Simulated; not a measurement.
# P2Na6, a composed functional: a self-consistent calculation at fixed positions

Program: an electronic-structure code (development build), plane waves with its own PAW datasets. The cell is a known structure type with other elements put in, then strained and with its atoms displaced. It was generated, and needn't be a real material.

## Input

Lengths are in Å, energies in eV and positions fractional. Keys for the starting density, mixing and convergence are left out.

```yaml
crystal:
  lattice:
    - [5.017243, -0.068396, 0.052025]
    - [-2.567854, 4.442189, -0.047601]
    - [0.092256, -0.044205, 8.886678]
  atoms:
    - { symbol: P, position: [0.394684, 0.695484, 0.278596] }
    - { symbol: P, position: [0.685171, 0.306753, 0.768389] }
    - { symbol: Na, position: [0.962929, 0.949985, 0.258706] }
    - { symbol: Na, position: [0.982591, 0.040604, 0.779193] }
    - { symbol: Na, position: [0.385617, 0.745929, 0.613775] }
    - { symbol: Na, position: [0.684474, 0.361395, 0.090437] }
    - { symbol: Na, position: [0.337215, 0.598612, 0.921146] }
    - { symbol: Na, position: [0.687386, 0.315794, 0.399045] }
kpoints:
  mp_grid: { grid: [4, 4, 2], shift: [0.0, 0.0, 0.5] }
magnetization:
  spin_polarized: false
scf:
  occupations: { method: methfessel_paxton, width: 0.0366 }
  lower_state_search: "off"
hamiltonian:
  pseudopotentials: { kind: paw }
  xc: { exchange: r2scan, correlation: pbesol }
basis:
  ecutwfc: 500
```

## Result

- Free energy: -10469.1347 eV per cell, -1308.6418 eV per atom (its zero depends on the PAW datasets)
- Energy extrapolated to zero smearing: -10469.1347 eV per cell
- Valence electrons: 64
- k-points at the start of the run: 16
- Spin: not polarised

Electrons near each atom are the smooth valence density's integral over a sphere (radii in Å: P 1.39, Na 1.40). The spheres may overlap, only waves up to 11 Å⁻¹ are summed, and the values aren't ionic charges.

| Atom | Electrons |
|---|---|
| P 1 | 4.35 |
| P 2 | 4.36 |
| Na 3 | 8.39 |
| Na 4 | 8.38 |
| Na 5 | 8.26 |
| Na 6 | 8.26 |
| Na 7 | 8.25 |
| Na 8 | 8.25 |

Long-wave Fourier components of the smooth valence density, as its integral over the cell times exp(-iG·r), in electrons:

| h k l | d, Å | Re | Im |
|---|---|---|---|
| 0 0 1 | 8.885 | 2.16 | -0.09 |
| 0 0 2 | 4.442 | -10.7 | 4.80 |
| 1 -1 0 | 4.410 | -3.05 | 4.10 |
| 0 1 0 | 4.407 | -2.17 | -0.32 |
| 1 0 0 | 4.309 | -4.77 | 6.06 |
| 1 -1 1 | 3.987 | -6.85 | 0.22 |
| 0 1 -1 | 3.963 | -1.68 | -3.68 |
| 0 1 1 | 3.933 | -9.78 | -1.11 |
| 1 -1 -1 | 3.915 | 17.2 | 1.03 |
| 1 0 1 | 3.897 | 11.8 | -1.91 |
| 1 0 -1 | 3.858 | -8.31 | 0.04 |
| 1 -1 2 | 3.166 | -16.7 | 2.88 |
| 0 1 -2 | 3.143 | -21.8 | -0.93 |
| 0 1 2 | 3.114 | -12.2 | -1.73 |

This state isn't known to be the ground state.
